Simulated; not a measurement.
# Rb4F15AsAu4, PBE: a self-consistent calculation at fixed positions

Program: an electronic-structure code (development build), plane waves with its own PAW datasets. The cell is a crystal's, with a point defect. It was generated, and needn't be a real material.

## Input

Lengths are in Å, energies in eV and positions fractional. Keys for the starting density, mixing and convergence are left out.

```yaml
crystal:
  lattice:
    - [-3.136298, 3.245367, 5.874389]
    - [6.336575, -0.251144, 0.164343]
    - [2.63401, 9.704909, -6.120074]
  atoms:
    - { symbol: Rb, position: [0.3705, 0.246369, 0.876907] }
    - { symbol: Rb, position: [0.878825, 0.249581, 0.372475] }
    - { symbol: Rb, position: [0.121982, 0.748635, 0.626012] }
    - { symbol: Rb, position: [0.624169, 0.747595, 0.124856] }
    - { symbol: F, position: [0.011378, 0.280383, 0.776051] }
    - { symbol: F, position: [0.505219, 0.278667, 0.270242] }
    - { symbol: F, position: [0.26941, 0.463542, 0.017172] }
    - { symbol: F, position: [0.758762, 0.456661, 0.518715] }
    - { symbol: F, position: [0.350253, 0.961268, 0.108489] }
    - { symbol: F, position: [0.845633, 0.957096, 0.607835] }
    - { symbol: F, position: [0.10044, 0.784333, 0.856153] }
    - { symbol: F, position: [0.60435, 0.785868, 0.360434] }
    - { symbol: F, position: [0.245276, 0.545184, 0.47998] }
    - { symbol: F, position: [0.735886, 0.542367, 0.978002] }
    - { symbol: As, position: [0.488916, 0.715331, 0.730279] }
    - { symbol: F, position: [0.990781, 0.722419, 0.229742] }
    - { symbol: F, position: [0.40413, 0.219816, 0.642808] }
    - { symbol: F, position: [0.901784, 0.22313, 0.135756] }
    - { symbol: F, position: [0.154518, 0.039208, 0.393309] }
    - { symbol: F, position: [0.652087, 0.039763, 0.893518] }
    - { symbol: Au, position: [0.251437, 0.001216, 0.250422] }
    - { symbol: Au, position: [0.744335, 0.996063, 0.751927] }
    - { symbol: Au, position: [0.999986, 0.503395, 0.000579] }
    - { symbol: Au, position: [0.500088, 0.508186, 0.501018] }
kpoints:
  mp_grid: { grid: [3, 3, 2], shift: [0.0, 0.5, 0.0] }
magnetization:
  spin_polarized: false
scf:
  occupations: { method: fermi_dirac, width: 0.0623 }
  lower_state_search: "off"
hamiltonian:
  pseudopotentials: { kind: paw }
  xc: pbe
basis:
  ecutwfc: 420
```

## Result

- Free energy: -82642.2586 eV per cell, -3443.4274 eV per atom (its zero depends on the PAW datasets)
- Energy extrapolated to zero smearing: -82642.1701 eV per cell
- Valence electrons: 232
- k-points at the start of the run: 10
- Spin: not polarised

Electrons near each atom are the smooth valence density's integral over a sphere (radii in Å: Rb 1.40, F 0.96, As 1.40, Au 1.40). The spheres may overlap, only waves up to 11 Å⁻¹ are summed, and the values aren't ionic charges.

| Atom | Electrons |
|---|---|
| Rb 1 | 7.49 |
| Rb 2 | 7.46 |
| Rb 3 | 7.48 |
| Rb 4 | 7.46 |
| F 5 | 6.67 |
| F 6 | 6.65 |
| F 7 | 6.63 |
| F 8 | 6.64 |
| F 9 | 6.64 |
| F 10 | 6.63 |
| F 11 | 6.60 |
| F 12 | 6.60 |
| F 13 | 6.66 |
| F 14 | 6.64 |
| As 15 | 14.52 |
| F 16 | 6.64 |
| F 17 | 6.60 |
| F 18 | 6.60 |
| F 19 | 6.64 |
| F 20 | 6.65 |
| Au 21 | 17.89 |
| Au 22 | 18.31 |
| Au 23 | 17.58 |
| Au 24 | 17.68 |

Long-wave Fourier components of the smooth valence density, as its integral over the cell times exp(-iG·r), in electrons:

| h k l | d, Å | Re | Im |
|---|---|---|---|
| 0 0 1 | 11.548 | -0.18 | 7.74 |
| 1 0 0 | 6.702 | -8.18 | -0.70 |
| 1 0 -1 | 6.009 | 44.2 | 7.05 |
| 0 0 2 | 5.774 | -5.49 | -0.58 |
| 0 1 0 | 5.710 | -1.09 | 7.99 |
| 1 -1 0 | 5.608 | 1.60 | 6.70 |
| 1 0 1 | 5.606 | 1.46 | -6.67 |
| 1 -1 -1 | 5.479 | 6.44 | -2.31 |
| 0 1 1 | 5.404 | -6.62 | -3.58 |
| 0 1 -1 | 4.874 | 6.53 | -0.18 |
| 1 -1 1 | 4.699 | -69.7 | -0.06 |
| 1 0 -2 | 4.558 | 5.46 | -1.22 |
| 1 -1 -2 | 4.481 | -0.94 | -4.44 |
| 0 1 2 | 4.351 | -59.6 | -3.61 |

This state isn't known to be the ground state.
